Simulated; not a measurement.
# ZrK2B2O6, r2SCAN: a self-consistent calculation at fixed positions

Program: an electronic-structure code (development build), plane waves with its own PAW datasets. The cell matches entry 4331426 of the Crystallography Open Database, at 1.046 times its volume per atom.

## Input

Lengths are in Å, energies in eV and positions fractional. Keys for the starting density, mixing and convergence are left out.

```yaml
crystal:
  lattice:
    - [2.681782, 4.644981, 0.0]
    - [-2.681782, 4.644981, 0.0]
    - [0.0, -3.096654, 5.928379]
  atoms:
    - { symbol: Zr, position: [0.0, 0.0, 0.0] }
    - { symbol: K, position: [0.20963, 0.20963, 0.62889] }
    - { symbol: K, position: [0.79037, 0.79037, 0.37111] }
    - { symbol: B, position: [0.4033, 0.4034, 0.21] }
    - { symbol: B, position: [0.5967, 0.5966, 0.79] }
    - { symbol: O, position: [0.25359, 0.25359, 0.21267] }
    - { symbol: O, position: [0.70549, 0.25359, 0.21267] }
    - { symbol: O, position: [0.25359, 0.70549, 0.21267] }
    - { symbol: O, position: [0.29451, 0.74641, 0.78733] }
    - { symbol: O, position: [0.74641, 0.74641, 0.78733] }
    - { symbol: O, position: [0.74641, 0.29451, 0.78733] }
kpoints:
  mp_grid: { grid: [4, 4, 3], shift: [0.5, 0.5, 0.5] }
magnetization:
  spin_polarized: false
scf:
  occupations: { method: fermi_dirac }
  lower_state_search: "off"
hamiltonian:
  pseudopotentials: { kind: paw }
  xc: r2scan
basis:
  ecutwfc: 500
```

## Result

- Free energy: -11020.2047 eV per cell, -1001.8368 eV per atom (its zero depends on the PAW datasets)
- Energy extrapolated to zero smearing: -11020.2047 eV per cell
- Valence electrons: 72
- k-points at the start of the run: 24
- Spin: not polarised

Electrons near each atom are the smooth valence density's integral over a sphere (radii in Å: Zr 1.40, K 1.40, B 1.15, O 0.95). The spheres may overlap, only waves up to 11 Å⁻¹ are summed, and the values aren't ionic charges.

| Atom | Electrons |
|---|---|
| Zr 1 | 10.15 |
| K 2 | 7.85 |
| K 3 | 7.85 |
| B 4 | 5.01 |
| B 5 | 5.01 |
| O 6 | 5.89 |
| O 7 | 5.89 |
| O 8 | 5.89 |
| O 9 | 5.89 |
| O 10 | 5.89 |
| O 11 | 5.89 |

Long-wave Fourier components of the smooth valence density, as its integral over the cell times exp(-iG·r), in electrons:

| h k l | d, Å | Re | Im |
|---|---|---|---|
| 0 0 1 | 5.928 | 8.24 | 0.00 |
| 0 1 0 | 4.494 | 5.03 | 0.00 |
| 1 1 -1 | 4.494 | 5.03 | 0.00 |
| 1 0 0 | 4.494 | 5.03 | 0.00 |
| 0 1 -1 | 4.117 | 7.62 | 0.00 |
| 1 1 0 | 4.117 | 7.62 | 0.00 |
| 1 0 -1 | 4.117 | 7.62 | 0.00 |
| 0 1 1 | 3.212 | -0.33 | 0.00 |
| 1 0 1 | 3.212 | -0.34 | 0.00 |
| 1 1 -2 | 3.212 | -0.34 | 0.00 |
| 0 0 2 | 2.964 | -21.1 | 0.00 |
| 0 1 -2 | 2.824 | 23.2 | 0.00 |
| 1 1 1 | 2.824 | 23.2 | 0.00 |
| 1 0 -2 | 2.824 | 23.2 | 0.00 |

This state isn't known to be the ground state.
